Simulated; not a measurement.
# Eu4Pb2Mn4, r2SCAN: a self-consistent calculation at fixed positions

Program: an electronic-structure code (development build), plane waves with its own PAW datasets. The cell is a known structure type with other elements put in, at an estimated volume. It was generated, and needn't be a real material.

## Input

Lengths are in Å, energies in eV and positions fractional. Keys for the starting density, mixing and convergence are left out.

```yaml
crystal:
  lattice:
    - [8.00098473, 0.0, 0.0]
    - [0.0, 8.00098473, 0.0]
    - [0.0, 0.0, 3.72931258]
  atoms:
    - { symbol: Eu, position: [0.1716, 0.6716, 0.5] }
    - { symbol: Eu, position: [0.3284, 0.1716, 0.5] }
    - { symbol: Eu, position: [0.8284, 0.3284, 0.5] }
    - { symbol: Eu, position: [0.6716, 0.8284, 0.5] }
    - { symbol: Pb, position: [0.0, 0.0, 0.0] }
    - { symbol: Pb, position: [0.5, 0.5, 0.0] }
    - { symbol: Mn, position: [0.3706, 0.8706, 0.0] }
    - { symbol: Mn, position: [0.1294, 0.3706, 0.0] }
    - { symbol: Mn, position: [0.6294, 0.1294, 0.0] }
    - { symbol: Mn, position: [0.8706, 0.6294, 0.0] }
kpoints:
  mp_grid: { grid: [3, 3, 5], shift: [0.5, 0.5, 0.5] }
magnetization:
  spin_polarized: false
scf:
  occupations: { method: fermi_dirac, width: 0.0869 }
hamiltonian:
  pseudopotentials: { kind: paw }
  xc: r2scan
basis:
  ecutwfc: 500
```

## Result

- Free energy: -74541.4271 eV per cell, -7454.1427 eV per atom (its zero depends on the PAW datasets)
- Energy extrapolated to zero smearing: -74541.1249 eV per cell
- Valence electrons: 156
- k-points at the start of the run: 23 (the crystal's symmetry wasn't imposed)
- Spin: not polarised

Electrons near each atom are the smooth valence density's integral over a sphere (radii in Å: Eu 1.40, Pb 1.40, Mn 1.40). The spheres may overlap, only waves up to 11 Å⁻¹ are summed, and the values aren't ionic charges.

| Atom | Electrons |
|---|---|
| Eu 1 | 14.76 |
| Eu 2 | 14.76 |
| Eu 3 | 14.76 |
| Eu 4 | 14.76 |
| Pb 5 | 12.07 |
| Pb 6 | 12.07 |
| Mn 7 | 14.25 |
| Mn 8 | 14.25 |
| Mn 9 | 14.25 |
| Mn 10 | 14.25 |

Long-wave Fourier components of the smooth valence density, as its integral over the cell times exp(-iG·r), in electrons:

| h k l | d, Å | Re | Im |
|---|---|---|---|
| 1 1 0 | 5.658 | -15.0 | 0.00 |
| 1 -1 0 | 5.658 | -15.0 | 0.00 |
| 0 2 0 | 4.000 | -9.72 | 0.00 |
| 2 0 0 | 4.000 | -9.72 | 0.00 |
| 0 0 1 | 3.729 | 19.6 | 0.00 |
| 1 2 0 | 3.578 | 0.97 | 0.00 |
| 1 -2 0 | 3.578 | -0.97 | 0.00 |
| 2 1 0 | 3.578 | -0.98 | 0.00 |
| 2 -1 0 | 3.578 | 0.98 | 0.00 |
| 1 1 1 | 3.114 | 4.37 | 0.00 |
| 1 1 -1 | 3.114 | 4.37 | 0.00 |
| 1 -1 1 | 3.114 | 4.37 | 0.00 |
| 1 -1 -1 | 3.114 | 4.37 | 0.00 |
| 2 2 0 | 2.829 | 25.4 | 0.00 |

This state isn't known to be the ground state.
